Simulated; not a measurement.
# Ag2K2Te2, r2SCAN: a self-consistent calculation at fixed positions

Program: an electronic-structure code (development build), plane waves with its own PAW datasets. The cell is a known structure type with other elements put in, then strained and with its atoms displaced. It was generated, and needn't be a real material.

## Input

Lengths are in Å, energies in eV and positions fractional. Keys for the starting density, mixing and convergence are left out.

```yaml
crystal:
  lattice:
    - [2.334001, 4.025509, -0.009184]
    - [-2.323743, 4.019587, 0.006239]
    - [-0.032346, -0.003567, 9.784186]
  atoms:
    - { symbol: Ag, position: [0.314622, 0.382967, 0.260377] }
    - { symbol: Ag, position: [0.639085, 0.642475, 0.751827] }
    - { symbol: K, position: [0.991539, 0.026528, 0.017743] }
    - { symbol: K, position: [0.996474, 0.016468, 0.499557] }
    - { symbol: Te, position: [0.323181, 0.321429, 0.75437] }
    - { symbol: Te, position: [0.651368, 0.636052, 0.235355] }
kpoints:
  mp_grid: { grid: [5, 5, 2], shift: [0.5, 0.0, 0.0] }
magnetization:
  spin_polarized: false
scf:
  occupations: { method: gaussian, width: 0.0601 }
  lower_state_search: "off"
hamiltonian:
  pseudopotentials: { kind: paw }
  xc: r2scan
basis:
  ecutwfc: 500
```

## Result

- Free energy: -32286.4234 eV per cell, -5381.0706 eV per atom (its zero depends on the PAW datasets)
- Energy extrapolated to zero smearing: -32286.4234 eV per cell
- Valence electrons: 88
- k-points at the start of the run: 26
- Spin: not polarised

Electrons near each atom are the smooth valence density's integral over a sphere (radii in Å: Ag 1.40, K 1.40, Te 1.40). The spheres may overlap, only waves up to 11 Å⁻¹ are summed, and the values aren't ionic charges.

| Atom | Electrons |
|---|---|
| Ag 1 | 18.23 |
| Ag 2 | 18.15 |
| K 3 | 7.85 |
| K 4 | 7.83 |
| Te 5 | 14.24 |
| Te 6 | 14.33 |

Long-wave Fourier components of the smooth valence density, as the integral over the cell of the density times exp(-iG·r), in electrons:

| h k l | d, Å | Re | Im |
|---|---|---|---|
| 0 0 1 | 9.784 | 0.79 | -0.82 |
| 0 0 2 | 4.892 | -44.0 | -0.68 |
| 1 0 0 | 4.035 | -15.1 | -2.75 |
| 0 1 0 | 4.026 | -20.9 | -1.75 |
| 1 1 0 | 4.022 | -5.25 | -3.90 |
| 1 0 -1 | 3.739 | 4.69 | 4.49 |
| 0 1 1 | 3.731 | -2.88 | 4.32 |
| 1 0 1 | 3.723 | -5.72 | -1.01 |
| 1 1 -1 | 3.721 | -8.30 | 1.14 |
| 1 1 1 | 3.719 | 7.88 | -5.13 |
| 0 1 -1 | 3.716 | 2.30 | -2.54 |
| 0 0 3 | 3.261 | -1.68 | -2.39 |
| 1 0 -2 | 3.122 | 30.3 | 4.33 |
| 0 1 2 | 3.117 | 40.8 | -2.96 |

This state isn't known to be the ground state.
